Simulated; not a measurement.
# Cl10Pa2, r2SCAN: a self-consistent calculation at fixed positions

Program: an electronic-structure code (development build), plane waves with its own PAW datasets. The cell is strained, with displaced atoms. It was generated, and needn't be a real material.

## Input

Lengths are in Å, energies in eV and positions fractional. Keys for the starting density, mixing and convergence are left out.

```yaml
crystal:
  lattice:
    - [3.896642, 5.78633, -0.05436]
    - [4.107501, -5.934395, 0.018783]
    - [2.265538, 0.010697, -8.051968]
  atoms:
    - { symbol: Cl, position: [0.272897, 0.709989, 0.745874] }
    - { symbol: Cl, position: [0.698293, 0.269621, 0.263289] }
    - { symbol: Cl, position: [0.397937, 0.270616, 0.657073] }
    - { symbol: Cl, position: [0.737223, 0.601509, 0.842914] }
    - { symbol: Cl, position: [0.632691, 0.761433, 0.336555] }
    - { symbol: Cl, position: [0.247413, 0.367549, 0.169024] }
    - { symbol: Cl, position: [0.109227, 0.867583, 0.439501] }
    - { symbol: Cl, position: [0.146571, 0.868867, 0.048488] }
    - { symbol: Cl, position: [0.900158, 0.154812, 0.560599] }
    - { symbol: Cl, position: [0.879649, 0.111489, 0.922166] }
    - { symbol: Pa, position: [0.059619, 0.949813, 0.743889] }
    - { symbol: Pa, position: [0.928408, 0.089854, 0.252676] }
kpoints:
  mp_grid: { grid: [3, 3, 3], shift: [0.5, 0.0, 0.5] }
magnetization:
  spin_polarized: false
scf:
  occupations: { method: cold, width: 0.0112 }
  lower_state_search: "off"
hamiltonian:
  pseudopotentials: { kind: paw }
  xc: r2scan
basis:
  ecutwfc: 500
```

## Result

- Free energy: -38174.4863 eV per cell, -3181.2072 eV per atom (its zero depends on the PAW datasets)
- Energy extrapolated to zero smearing: -38174.4863 eV per cell
- Valence electrons: 96
- k-points at the start of the run: 14
- Spin: not polarised

Electrons near each atom are the smooth valence density's integral over a sphere (radii in Å: Cl 1.28, Pa 1.40). The spheres may overlap, only waves up to 11 Å⁻¹ are summed, and the values aren't ionic charges.

| Atom | Electrons |
|---|---|
| Cl 1 | 6.20 |
| Cl 2 | 6.29 |
| Cl 3 | 6.22 |
| Cl 4 | 6.20 |
| Cl 5 | 6.27 |
| Cl 6 | 6.35 |
| Cl 7 | 6.25 |
| Cl 8 | 6.21 |
| Cl 9 | 6.32 |
| Cl 10 | 6.33 |
| Pa 11 | 9.64 |
| Pa 12 | 9.84 |

Long-wave Fourier components of the smooth valence density, as its integral over the cell times exp(-iG·r), in electrons:

| h k l | d, Å | Re | Im |
|---|---|---|---|
| 0 0 1 | 8.041 | -1.60 | 0.88 |
| 0 1 0 | 6.546 | 22.5 | -2.99 |
| 1 0 0 | 6.318 | 23.3 | 0.22 |
| 1 -1 0 | 5.857 | 17.4 | 1.24 |
| 0 1 1 | 5.757 | -13.4 | 0.92 |
| 1 0 1 | 5.649 | 12.1 | 0.37 |
| 1 -1 1 | 4.764 | 12.4 | 1.19 |
| 1 -1 -1 | 4.705 | -13.0 | -2.23 |
| 0 1 -1 | 4.592 | 5.13 | 2.20 |
| 1 0 -1 | 4.486 | -5.75 | -1.69 |
| 0 0 2 | 4.021 | -18.3 | 1.69 |
| 1 1 1 | 3.914 | 0.16 | 2.08 |
| 1 1 0 | 3.845 | 28.1 | -0.58 |
| 0 1 2 | 3.837 | -11.2 | 4.00 |

This state isn't known to be the ground state.
